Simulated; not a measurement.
# Sb2Au4, PBE: a self-consistent calculation at fixed positions

Program: an electronic-structure code (development build), plane waves with its own PAW datasets. The cell is a known structure type with other elements put in, then strained and with its atoms displaced. It was generated, and needn't be a real material.

## Input

Lengths are in Å, energies in eV and positions fractional. Keys for the starting density, mixing and convergence are left out.

```yaml
crystal:
  lattice:
    - [0.072639, 4.095236, 4.046314]
    - [4.022417, 0.100719, 4.018234]
    - [4.066749, 4.111488, 0.056386]
  atoms:
    - { symbol: Sb, position: [0.013031, 0.997709, 0.016147] }
    - { symbol: Sb, position: [0.286364, 0.188726, 0.247454] }
    - { symbol: Au, position: [0.639503, 0.596143, 0.638898] }
    - { symbol: Au, position: [0.109202, 0.628808, 0.650573] }
    - { symbol: Au, position: [0.591789, 0.617385, 0.169087] }
    - { symbol: Au, position: [0.672809, 0.117417, 0.66537] }
kpoints:
  mp_grid: { grid: [4, 4, 4], shift: [0.0, 0.0, 0.5] }
magnetization:
  spin_polarized: false
scf:
  occupations: { method: fermi_dirac, width: 0.0446 }
  lower_state_search: "off"
hamiltonian:
  pseudopotentials: { kind: paw }
  xc: pbe
basis:
  ecutwfc: 420
```

## Result

- Free energy: -65565.4332 eV per cell, -10927.5722 eV per atom (its zero depends on the PAW datasets)
- Energy extrapolated to zero smearing: -65565.4242 eV per cell
- Valence electrons: 106
- k-points at the start of the run: 32
- Spin: not polarised

Electrons near each atom are the smooth valence density's integral over a sphere (radii in Å: Sb 1.40, Au 1.40). The spheres may overlap, only waves up to 11 Å⁻¹ are summed, and the values aren't ionic charges.

| Atom | Electrons |
|---|---|
| Sb 1 | 12.83 |
| Sb 2 | 12.86 |
| Au 3 | 17.84 |
| Au 4 | 17.85 |
| Au 5 | 17.83 |
| Au 6 | 17.92 |

Long-wave Fourier components of the smooth valence density, as its integral over the cell times exp(-iG·r), in electrons:

| h k l | d, Å | Re | Im |
|---|---|---|---|
| 1 1 1 | 4.732 | -17.4 | -4.41 |
| 0 0 1 | 4.644 | -7.43 | 11.2 |
| 1 0 0 | 4.620 | -9.00 | 11.7 |
| 0 1 0 | 4.577 | -7.27 | 9.21 |
| 1 0 1 | 4.051 | -8.21 | 2.63 |
| 0 1 1 | 4.007 | 5.71 | -5.49 |
| 1 1 0 | 4.003 | 7.52 | -2.35 |
| 1 1 2 | 2.891 | 13.6 | -6.98 |
| 2 1 1 | 2.878 | 13.0 | -7.79 |
| 1 2 1 | 2.841 | 16.7 | 5.10 |
| 1 0 -1 | 2.823 | 18.1 | -10.4 |
| 0 1 -1 | 2.818 | 16.6 | 1.61 |
| 1 -1 0 | 2.808 | 15.2 | -4.37 |
| 2 1 2 | 2.473 | 26.6 | -23.6 |

This state isn't known to be the ground state.
